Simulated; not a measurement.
# I8O2, a composed functional: a self-consistent calculation at fixed positions

Program: an electronic-structure code (development build), plane waves with its own PAW datasets. The cell is a crystal's, with a point defect. It was generated, and needn't be a real material.

## Input

Lengths are in Å, energies in eV and positions fractional. Keys for the starting density, mixing and convergence are left out.

```yaml
crystal:
  lattice:
    - [-4.812932, 6.146061, 0.021258]
    - [4.770589, -0.011469, 6.190803]
    - [4.778754, 6.119462, -0.017634]
  atoms:
    - { symbol: I, position: [0.503683, 0.984841, 0.500209] }
    - { symbol: I, position: [0.495827, 0.009471, 0.99917] }
    - { symbol: I, position: [0.992961, 0.494388, 0.49879] }
    - { symbol: I, position: [0.494991, 0.49429, 0.499612] }
    - { symbol: O, position: [0.316091, 0.64437, 0.944499] }
    - { symbol: I, position: [0.930329, 0.846086, 0.314234] }
    - { symbol: I, position: [0.681142, 0.347584, 0.074874] }
    - { symbol: I, position: [0.061384, 0.131848, 0.66197] }
    - { symbol: I, position: [0.649343, 0.272427, 0.623861] }
    - { symbol: O, position: [0.390848, 0.757759, 0.374543] }
kpoints:
  mp_grid: { grid: [3, 3, 3], shift: [0.0, 0.0, 0.5] }
magnetization:
  spin_polarized: false
scf:
  occupations: { method: cold, width: 0.0501 }
  lower_state_search: "off"
hamiltonian:
  pseudopotentials: { kind: paw }
  xc:
    exchange: { pbe: { weight: 1.0, kappa: 1.181, mu: 0.1448 } }
    correlation: { pbe: { weight: 1.0, beta: 0.0768 } }
basis:
  ecutwfc: 420
```

## Result

- Free energy: -60637.4950 eV per cell, -6063.7495 eV per atom (its zero depends on the PAW datasets)
- Energy extrapolated to zero smearing: -60637.4955 eV per cell
- Valence electrons: 148
- k-points at the start of the run: 14
- Spin: not polarised

Electrons near each atom are the smooth valence density's integral over a sphere (radii in Å: I 1.40, O 0.95). The spheres may overlap, only waves up to 11 Å⁻¹ are summed, and the values aren't ionic charges.

| Atom | Electrons |
|---|---|
| I 1 | 14.98 |
| I 2 | 15.08 |
| I 3 | 15.33 |
| I 4 | 15.13 |
| O 5 | 5.20 |
| I 6 | 15.07 |
| I 7 | 15.06 |
| I 8 | 15.06 |
| I 9 | 15.71 |
| O 10 | 5.40 |

Long-wave Fourier components of the smooth valence density, as its integral over the cell times exp(-iG·r), in electrons:

| h k l | d, Å | Re | Im |
|---|---|---|---|
| 1 0 0 | 6.487 | -23.9 | 17.4 |
| 0 0 1 | 6.460 | -39.0 | 0.51 |
| 1 -1 0 | 6.448 | -27.5 | -14.7 |
| 0 1 1 | 6.425 | 38.9 | 1.63 |
| 0 1 0 | 6.210 | 4.50 | -15.6 |
| 1 0 1 | 6.133 | -3.28 | -1.11 |
| 1 -1 -1 | 4.796 | -1.39 | -2.55 |
| 1 1 1 | 4.365 | 16.3 | 4.35 |
| 1 -1 1 | 4.362 | -18.3 | -6.89 |
| 1 0 -1 | 3.811 | -14.9 | 1.61 |
| 2 -1 0 | 3.788 | 56.9 | -5.13 |
| 1 -2 -1 | 3.781 | 16.2 | -5.45 |
| 0 1 2 | 3.768 | -56.6 | -3.15 |
| 1 1 0 | 3.643 | 12.3 | 0.71 |

This state isn't known to be the ground state.
